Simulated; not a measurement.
# NaAuS2, PBE with spin-orbit coupling: a self-consistent calculation at fixed positions

Program: an electronic-structure code (development build), plane waves with its own PAW datasets. The cell is a known structure type with other elements put in, at an estimated volume. It was generated, and needn't be a real material.

## Input

Lengths are in Å, energies in eV and positions fractional. Keys for the starting density, mixing and convergence are left out.

```yaml
crystal:
  lattice:
    - [1.831725, 3.172639, 0.0]
    - [-1.831725, 3.172639, 0.0]
    - [0.0, -2.115089, 6.696668]
  atoms:
    - { symbol: Na, position: [0.5, 0.5, 0.5] }
    - { symbol: Au, position: [0.0, 0.0, 0.0] }
    - { symbol: S, position: [0.2662, 0.2662, 0.7986] }
    - { symbol: S, position: [0.7338, 0.7338, 0.2014] }
kpoints:
  mp_grid: { grid: [6, 6, 3], shift: [0.5, 0.5, 0.5] }
magnetization:
  noncollinear: true
  spin_orbit: true
scf:
  occupations: { method: fermi_dirac }
hamiltonian:
  pseudopotentials: { kind: paw_fr }
  xc: pbe
basis:
  ecutwfc: 420
```

## Result

- Free energy: -16478.3219 eV per cell, -4119.5805 eV per atom (its zero depends on the PAW datasets)
- Energy extrapolated to zero smearing: -16478.2659 eV per cell
- Valence electrons: 40
- k-points at the start of the run: 33
- Spin: spinor wavefunctions, with every site's spin moment under 0.01 μB

Electrons near each atom are the smooth valence density's integral over a sphere (radii in Å: Na 1.40, Au 1.40, S 1.32). The spheres may overlap, only waves up to 11 Å⁻¹ are summed, and the values aren't ionic charges.

| Atom | Electrons |
|---|---|
| Na 1 | 8.28 |
| Au 2 | 17.92 |
| S 3 | 5.33 |
| S 4 | 5.33 |

Long-wave Fourier components of the smooth valence density, as its integral over the cell times exp(-iG·r), in electrons:

| h k l | d, Å | Re | Im |
|---|---|---|---|
| 0 0 1 | 6.697 | 11.9 | 0.00 |
| 0 0 2 | 3.348 | 14.5 | 0.00 |
| 1 1 -1 | 3.134 | 4.75 | 0.00 |
| 0 1 0 | 3.134 | 4.76 | 0.00 |
| 1 0 0 | 3.134 | 4.76 | 0.00 |
| 0 1 -1 | 3.025 | 13.2 | 0.00 |
| 1 0 -1 | 3.025 | 13.2 | 0.00 |
| 1 1 0 | 3.025 | 13.2 | 0.00 |
| 0 1 1 | 2.682 | 20.6 | 0.00 |
| 1 0 1 | 2.682 | 20.6 | 0.00 |
| 1 1 -2 | 2.682 | 20.6 | 0.00 |
| 1 1 1 | 2.490 | 1.85 | 0.00 |
| 0 1 -2 | 2.490 | 1.85 | 0.00 |
| 1 0 -2 | 2.490 | 1.85 | 0.00 |

This state isn't known to be the ground state.
